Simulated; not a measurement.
# KCd4Lu3, r2SCAN: a self-consistent calculation at fixed positions

Program: an electronic-structure code (development build), plane waves with its own PAW datasets. The cell is a known structure type with other elements put in, at an estimated volume. It was generated, and needn't be a real material.

## Input

Lengths are in Å, energies in eV and positions fractional. Keys for the starting density, mixing and convergence are left out.

```yaml
crystal:
  lattice:
    - [4.540174, 0.0, 0.0]
    - [-2.270087, 3.931911, 0.0]
    - [-2.270087, 1.310637, 12.299653]
  atoms:
    - { symbol: K, position: [0.5, 0.5, 0.5] }
    - { symbol: Cd, position: [0.09027, 0.90973, 0.27081] }
    - { symbol: Cd, position: [0.90973, 0.09027, 0.72919] }
    - { symbol: Cd, position: [0.30177, 0.69823, 0.90531] }
    - { symbol: Cd, position: [0.69823, 0.30177, 0.09469] }
    - { symbol: Lu, position: [0.22904, 0.77096, 0.68712] }
    - { symbol: Lu, position: [0.77096, 0.22904, 0.31288] }
    - { symbol: Lu, position: [0.0, 0.0, 0.0] }
kpoints:
  mp_grid: { grid: [5, 5, 2], shift: [0.5, 0.5, 0.5] }
magnetization:
  spin_polarized: false
scf:
  occupations: { method: gaussian, width: 0.0658 }
  lower_state_search: "off"
hamiltonian:
  pseudopotentials: { kind: paw }
  xc: r2scan
basis:
  ecutwfc: 500
```

## Result

- Free energy: -78840.9263 eV per cell, -9855.1158 eV per atom (its zero depends on the PAW datasets)
- Energy extrapolated to zero smearing: -78840.9230 eV per cell
- Valence electrons: 164
- k-points at the start of the run: 15
- Spin: not polarised

Electrons near each atom are the smooth valence density's integral over a sphere (radii in Å: K 1.40, Cd 1.40, Lu 1.40). The spheres may overlap, only waves up to 11 Å⁻¹ are summed, and the values aren't ionic charges.

| Atom | Electrons |
|---|---|
| K 1 | 7.90 |
| Cd 2 | 19.03 |
| Cd 3 | 19.03 |
| Cd 4 | 18.96 |
| Cd 5 | 18.96 |
| Lu 6 | 23.02 |
| Lu 7 | 23.02 |
| Lu 8 | 22.89 |

Long-wave Fourier components of the smooth valence density, as its integral over the cell times exp(-iG·r), in electrons:

| h k l | d, Å | Re | Im |
|---|---|---|---|
| 0 0 1 | 12.300 | 24.2 | 0.00 |
| 0 0 2 | 6.150 | -23.2 | 0.00 |
| 0 0 3 | 4.100 | 55.9 | 0.00 |
| 0 1 0 | 3.910 | 34.8 | 0.00 |
| 1 0 0 | 3.910 | 34.8 | 0.00 |
| 1 -1 -1 | 3.910 | 34.8 | 0.00 |
| 0 1 1 | 3.845 | -23.5 | 0.00 |
| 1 0 -1 | 3.845 | -23.5 | 0.00 |
| 1 -1 0 | 3.845 | -23.5 | 0.00 |
| 0 1 -1 | 3.617 | 45.7 | 0.00 |
| 1 0 1 | 3.617 | 45.7 | 0.00 |
| 1 -1 -2 | 3.617 | 45.7 | 0.00 |
| 0 1 2 | 3.470 | -22.0 | 0.00 |
| 1 0 -2 | 3.470 | -22.0 | 0.00 |

This state isn't known to be the ground state.
